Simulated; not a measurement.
# SmP, a composed functional: a self-consistent calculation at fixed positions

Program: an electronic-structure code (development build), plane waves with its own PAW datasets. The cell matches entry 9008718 of the Crystallography Open Database, at 0.972 times its volume per atom.

## Input

Lengths are in Å, energies in eV and positions fractional. Keys for the starting density, mixing and convergence are left out.

```yaml
crystal:
  lattice:
    - [0.0, 2.85266759, 2.85266759]
    - [2.85266759, 0.0, 2.85266759]
    - [2.85266759, 2.85266759, 0.0]
  atoms:
    - { symbol: Sm, position: [0.0, 0.0, 0.0] }
    - { symbol: P, position: [0.5, 0.5, 0.5] }
kpoints:
  mp_grid: { grid: [6, 6, 6], shift: [0.0, 0.0, 0.0] }
magnetization:
  spin_polarized: false
scf:
  occupations: { method: fermi_dirac }
  lower_state_search: "off"
hamiltonian:
  pseudopotentials: { kind: paw }
  xc:
    exchange: { pbe: { weight: 1.0, kappa: 0.476, mu: 0.1305 } }
    correlation: pbe
basis:
  ecutwfc: 420
```

## Result

- Free energy: -8872.1516 eV per cell, -4436.0758 eV per atom (its zero depends on the PAW datasets)
- Energy extrapolated to zero smearing: -8871.7678 eV per cell
- Valence electrons: 21
- k-points at the start of the run: 16
- Spin: not polarised

Electrons near each atom are the smooth valence density's integral over a sphere (radii in Å: Sm 1.40, P 1.39). The spheres may overlap, only waves up to 11 Å⁻¹ are summed, and the values aren't ionic charges.

| Atom | Electrons |
|---|---|
| Sm 1 | 13.71 |
| P 2 | 4.54 |

Long-wave Fourier components of the smooth valence density, as its integral over the cell times exp(-iG·r), in electrons:

| h k l | d, Å | Re | Im |
|---|---|---|---|
| 0 0 1 | 3.294 | 7.20 | 0.00 |
| 0 1 0 | 3.294 | 7.20 | 0.00 |
| 1 0 0 | 3.294 | 7.20 | 0.00 |
| 1 1 1 | 3.294 | 7.20 | 0.00 |
| 0 1 1 | 2.853 | 9.76 | 0.00 |
| 1 0 1 | 2.853 | 9.76 | 0.00 |
| 1 1 0 | 2.853 | 9.76 | 0.00 |
| 0 1 -1 | 2.017 | 5.44 | 0.00 |
| 1 0 -1 | 2.017 | 5.44 | 0.00 |
| 1 1 2 | 2.017 | 5.44 | 0.00 |
| 1 2 1 | 2.017 | 5.44 | 0.00 |
| 1 -1 0 | 2.017 | 5.44 | 0.00 |
| 2 1 1 | 2.017 | 5.44 | 0.00 |
| 0 1 2 | 1.720 | 3.79 | 0.00 |

This state isn't known to be the ground state.
